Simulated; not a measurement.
# Cd2O4H4, PBE: a self-consistent calculation at fixed positions

Program: an electronic-structure code (development build), plane waves with its own PAW datasets. The cell is a crystal's, with a point defect. It was generated, and needn't be a real material.

## Input

Lengths are in Å, energies in eV and positions fractional. Keys for the starting density, mixing and convergence are left out.

```yaml
crystal:
  lattice:
    - [-0.091401, 0.026717, 3.358336]
    - [5.674865, 0.011097, -0.001544]
    - [2.801746, 5.251539, 1.718795]
  atoms:
    - { symbol: Cd, position: [0.867405, 0.857776, 0.290784] }
    - { symbol: O, position: [0.143218, 0.15039, 0.695115] }
    - { symbol: H, position: [0.149913, 0.692503, 0.658428] }
    - { symbol: H, position: [0.830433, 0.348607, 0.334483] }
    - { symbol: H, position: [0.871105, 0.503961, 0.993923] }
    - { symbol: Cd, position: [0.495673, 0.123281, 0.991449] }
    - { symbol: O, position: [0.192456, 0.601777, 0.554781] }
    - { symbol: O, position: [0.799416, 0.162994, 0.442679] }
    - { symbol: H, position: [0.259548, 0.64994, 0.011707] }
    - { symbol: O, position: [0.951827, 0.685795, 0.996375] }
kpoints:
  mp_grid: { grid: [6, 4, 4], shift: [0.5, 0.5, 0.5] }
magnetization:
  spin_polarized: false
scf:
  occupations: { method: cold, width: 0.0284 }
  lower_state_search: "off"
hamiltonian:
  pseudopotentials: { kind: paw }
  xc: pbe
total_charge: -1
basis:
  ecutwfc: 420
```

## Result

- Free energy: -18825.1319 eV per cell, -1882.5132 eV per atom (its zero depends on the PAW datasets)
- Energy extrapolated to zero smearing: -18825.1317 eV per cell
- Valence electrons: 69
- k-points at the start of the run: 48
- Spin: not polarised

Electrons near each atom are the smooth valence density's integral over a sphere (radii in Å: Cd 1.40, O 0.95, H 0.66). The spheres may overlap, only waves up to 11 Å⁻¹ are summed, and the values aren't ionic charges.

| Atom | Electrons |
|---|---|
| Cd 1 | 19.16 |
| O 2 | 5.41 |
| H 3 | 1.06 |
| H 4 | 1.15 |
| H 5 | 0.86 |
| Cd 6 | 19.09 |
| O 7 | 5.80 |
| O 8 | 5.77 |
| H 9 | 0.82 |
| O 10 | 5.84 |

Long-wave Fourier components of the smooth valence density, as its integral over the cell times exp(-iG·r), in electrons:

| h k l | d, Å | Re | Im |
|---|---|---|---|
| 0 0 1 | 5.232 | 6.67 | -10.5 |
| 0 1 1 | 4.996 | 20.6 | -15.9 |
| 0 1 0 | 4.978 | 20.6 | 0.96 |
| 1 0 1 | 3.212 | 1.58 | -7.44 |
| 1 0 0 | 3.183 | 6.84 | 7.57 |
| 0 1 2 | 2.977 | -4.69 | -4.86 |
| 0 1 -1 | 2.966 | -5.20 | 1.97 |
| 1 -1 0 | 2.925 | -0.49 | -9.04 |
| 1 1 1 | 2.855 | -2.77 | 4.44 |
| 0 2 1 | 2.836 | 17.3 | -8.49 |
| 0 0 2 | 2.616 | 8.93 | 4.75 |
| 1 -1 1 | 2.566 | -7.49 | -25.7 |
| 1 -1 -1 | 2.541 | -7.60 | -8.64 |
| 1 1 2 | 2.523 | -11.7 | 7.73 |

This state isn't known to be the ground state.
